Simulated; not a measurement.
# Tl2Au5Rb4, r2SCAN: a self-consistent calculation at fixed positions

Program: an electronic-structure code (development build), plane waves with its own PAW datasets. The cell is a crystal's, with a point defect. It was generated, and needn't be a real material.

## Input

Lengths are in Å, energies in eV and positions fractional. Keys for the starting density, mixing and convergence are left out.

```yaml
crystal:
  lattice:
    - [5.638654, 0.0011, -0.007447]
    - [0.001311, 6.751784, -0.013631]
    - [-0.011901, -0.018288, 9.027294]
  atoms:
    - { symbol: Tl, position: [0.232981, 0.48765, 0.578765] }
    - { symbol: Tl, position: [0.786081, 0.508232, 0.408486] }
    - { symbol: Au, position: [0.247037, 0.192499, 0.781469] }
    - { symbol: Au, position: [0.263038, 0.821597, 0.785283] }
    - { symbol: Au, position: [0.738495, 0.794123, 0.242255] }
    - { symbol: Au, position: [0.758277, 0.216074, 0.174599] }
    - { symbol: Au, position: [0.005326, 0.023722, 0.997279] }
    - { symbol: Rb, position: [0.297853, 0.00947, 0.378948] }
    - { symbol: Rb, position: [0.732485, 0.992024, 0.626417] }
    - { symbol: Rb, position: [0.262524, 0.499223, 0.155812] }
    - { symbol: Rb, position: [0.755691, 0.510795, 0.868562] }
kpoints:
  mp_grid: { grid: [3, 3, 2], shift: [0.0, 0.5, 0.5] }
magnetization:
  spin_polarized: false
scf:
  occupations: { method: fermi_dirac }
  lower_state_search: "off"
hamiltonian:
  pseudopotentials: { kind: paw }
  xc: r2scan
basis:
  ecutwfc: 500
```

## Result

- Free energy: -101848.2890 eV per cell, -9258.9354 eV per atom (its zero depends on the PAW datasets)
- Energy extrapolated to zero smearing: -101848.2403 eV per cell
- Valence electrons: 157
- k-points at the start of the run: 9
- Spin: not polarised

Electrons near each atom are the smooth valence density's integral over a sphere (radii in Å: Tl 1.40, Au 1.40, Rb 1.40). The spheres may overlap, only waves up to 11 Å⁻¹ are summed, and the values aren't ionic charges.

| Atom | Electrons |
|---|---|
| Tl 1 | 11.34 |
| Tl 2 | 11.45 |
| Au 3 | 17.98 |
| Au 4 | 17.92 |
| Au 5 | 17.94 |
| Au 6 | 17.92 |
| Au 7 | 17.94 |
| Rb 8 | 7.48 |
| Rb 9 | 7.48 |
| Rb 10 | 7.48 |
| Rb 11 | 7.47 |

Long-wave Fourier components of the smooth valence density, as its integral over the cell times exp(-iG·r), in electrons:

| h k l | d, Å | Re | Im |
|---|---|---|---|
| 0 0 1 | 9.027 | 12.4 | 0.14 |
| 0 1 0 | 6.752 | 16.3 | -3.33 |
| 1 0 0 | 5.639 | 15.5 | -0.48 |
| 0 1 -1 | 5.417 | 18.9 | -15.0 |
| 0 1 1 | 5.396 | 22.7 | -1.24 |
| 1 0 -1 | 4.788 | -37.0 | 1.82 |
| 1 0 1 | 4.777 | 66.2 | 2.55 |
| 0 0 2 | 4.514 | -30.0 | 0.21 |
| 1 1 0 | 4.329 | 6.34 | -9.89 |
| 1 -1 0 | 4.327 | 11.5 | 0.66 |
| 1 1 -1 | 3.910 | 15.5 | -6.40 |
| 1 -1 1 | 3.903 | 21.1 | 0.80 |
| 1 -1 -1 | 3.901 | 1.33 | -0.02 |
| 1 1 1 | 3.896 | 34.5 | -4.07 |

This state isn't known to be the ground state.
